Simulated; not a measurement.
# Ni2F6, r2SCAN: a self-consistent calculation at fixed positions

Program: an electronic-structure code (development build), plane waves with its own PAW datasets. The cell is a known structure type with other elements put in, then strained and with its atoms displaced. It was generated, and needn't be a real material.

## Input

Lengths are in Å, energies in eV and positions fractional. Keys for the starting density, mixing and convergence are left out.

```yaml
crystal:
  lattice:
    - [4.500829, -0.009488, 0.022478]
    - [-0.009488, 4.551726, 0.072025]
    - [0.022478, 0.072025, 4.552034]
  atoms:
    - { symbol: Ni, position: [0.020672, 0.946525, 0.983788] }
    - { symbol: Ni, position: [0.511428, 0.463514, 0.559381] }
    - { symbol: F, position: [0.279912, 0.941744, 0.483203] }
    - { symbol: F, position: [0.549657, 0.794937, 0.013895] }
    - { symbol: F, position: [0.726484, 0.001373, 0.507772] }
    - { symbol: F, position: [0.452321, 0.22594, 0.983747] }
    - { symbol: F, position: [0.958885, 0.462835, 0.823962] }
    - { symbol: F, position: [0.979549, 0.446465, 0.187934] }
kpoints:
  mp_grid: { grid: [4, 4, 4], shift: [0.0, 0.5, 0.5] }
magnetization:
  spin_polarized: false
scf:
  occupations: { method: fermi_dirac, width: 0.0235 }
  lower_state_search: "off"
hamiltonian:
  pseudopotentials: { kind: paw }
  xc: r2scan
basis:
  ecutwfc: 500
```

## Result

- Free energy: -16533.9201 eV per cell, -2066.7400 eV per atom (its zero depends on the PAW datasets)
- Energy extrapolated to zero smearing: -16533.9013 eV per cell
- Valence electrons: 78
- k-points at the start of the run: 32
- Spin: not polarised

Electrons near each atom are the smooth valence density's integral over a sphere (radii in Å: Ni 1.38, F 0.96). The spheres may overlap, only waves up to 11 Å⁻¹ are summed, and the values aren't ionic charges.

| Atom | Electrons |
|---|---|
| Ni 1 | 16.56 |
| Ni 2 | 16.53 |
| F 3 | 6.55 |
| F 4 | 6.57 |
| F 5 | 6.55 |
| F 6 | 6.57 |
| F 7 | 6.57 |
| F 8 | 6.55 |

Long-wave Fourier components of the smooth valence density, as its integral over the cell times exp(-iG·r), in electrons:

| h k l | d, Å | Re | Im |
|---|---|---|---|
| 0 0 1 | 4.550 | 6.13 | 6.73 |
| 0 1 0 | 4.550 | 2.53 | 0.10 |
| 1 0 0 | 4.501 | -2.03 | 1.64 |
| 0 1 1 | 3.270 | 14.0 | 0.20 |
| 1 0 1 | 3.216 | 20.7 | -5.75 |
| 1 -1 0 | 3.207 | 11.7 | -8.43 |
| 1 1 0 | 3.193 | 11.9 | 0.33 |
| 1 0 -1 | 3.184 | 23.2 | 2.18 |
| 0 1 -1 | 3.168 | 11.1 | 7.90 |
| 1 1 1 | 2.650 | -10.7 | 5.05 |
| 1 -1 -1 | 2.640 | -3.00 | -8.35 |
| 1 -1 1 | 2.603 | 3.54 | 3.46 |
| 1 1 -1 | 2.578 | -5.51 | -6.65 |
| 0 0 2 | 2.275 | 31.3 | -4.48 |

This state isn't known to be the ground state.
